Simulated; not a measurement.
# Si2CPd2, r2SCAN: a self-consistent calculation at fixed positions

Program: an electronic-structure code (development build), plane waves with its own PAW datasets. The cell is a known structure type with other elements put in, at an estimated volume. It was generated, and needn't be a real material.

## Input

Lengths are in Å, energies in eV and positions fractional. Keys for the starting density, mixing and convergence are left out.

```yaml
crystal:
  lattice:
    - [0.0, 3.71002441, 0.0]
    - [3.71002441, 0.0, 0.0]
    - [1.8550127, 1.8550127, -4.4894767]
  atoms:
    - { symbol: Si, position: [0.384, 0.384, 0.232] }
    - { symbol: Si, position: [0.616, 0.616, 0.768] }
    - { symbol: C, position: [0.0, 0.0, 0.0] }
    - { symbol: Pd, position: [0.75, 0.25, 0.5] }
    - { symbol: Pd, position: [0.25, 0.75, 0.5] }
kpoints:
  mp_grid: { grid: [5, 5, 4], shift: [0.5, 0.5, 0.0] }
magnetization:
  spin_polarized: false
scf:
  occupations: { method: fermi_dirac }
  lower_state_search: "off"
hamiltonian:
  pseudopotentials: { kind: paw }
  xc: r2scan
basis:
  ecutwfc: 500
```

## Result

- Free energy: -15494.7765 eV per cell, -3098.9553 eV per atom (its zero depends on the PAW datasets)
- Energy extrapolated to zero smearing: -15494.7543 eV per cell
- Valence electrons: 48
- k-points at the start of the run: 33
- Spin: not polarised

Electrons near each atom are the smooth valence density's integral over a sphere (radii in Å: Si 1.40, C 1.06, Pd 1.40). The spheres may overlap, only waves up to 11 Å⁻¹ are summed, and the values aren't ionic charges.

| Atom | Electrons |
|---|---|
| Si 1 | 4.67 |
| Si 2 | 4.67 |
| C 3 | 3.14 |
| Pd 4 | 18.22 |
| Pd 5 | 18.22 |

Long-wave Fourier components of the smooth valence density, as its integral over the cell times exp(-iG·r), in electrons:

| h k l | d, Å | Re | Im |
|---|---|---|---|
| 0 0 1 | 4.489 | -25.5 | 0.00 |
| 0 1 0 | 3.429 | 0.29 | 0.00 |
| 0 1 1 | 3.429 | 0.29 | 0.00 |
| 1 0 0 | 3.429 | 0.29 | 0.00 |
| 1 0 1 | 3.429 | 0.29 | 0.00 |
| 1 1 1 | 2.623 | -17.4 | 0.00 |
| 1 -1 0 | 2.623 | -17.4 | 0.00 |
| 0 1 2 | 2.329 | 1.94 | 0.00 |
| 0 1 -1 | 2.329 | 1.93 | 0.00 |
| 1 0 2 | 2.329 | 1.94 | 0.00 |
| 1 0 -1 | 2.329 | 1.93 | 0.00 |
| 1 1 0 | 2.265 | 19.1 | 0.00 |
| 1 1 2 | 2.265 | 19.1 | 0.00 |
| 1 -1 1 | 2.265 | 19.1 | 0.00 |

This state isn't known to be the ground state.
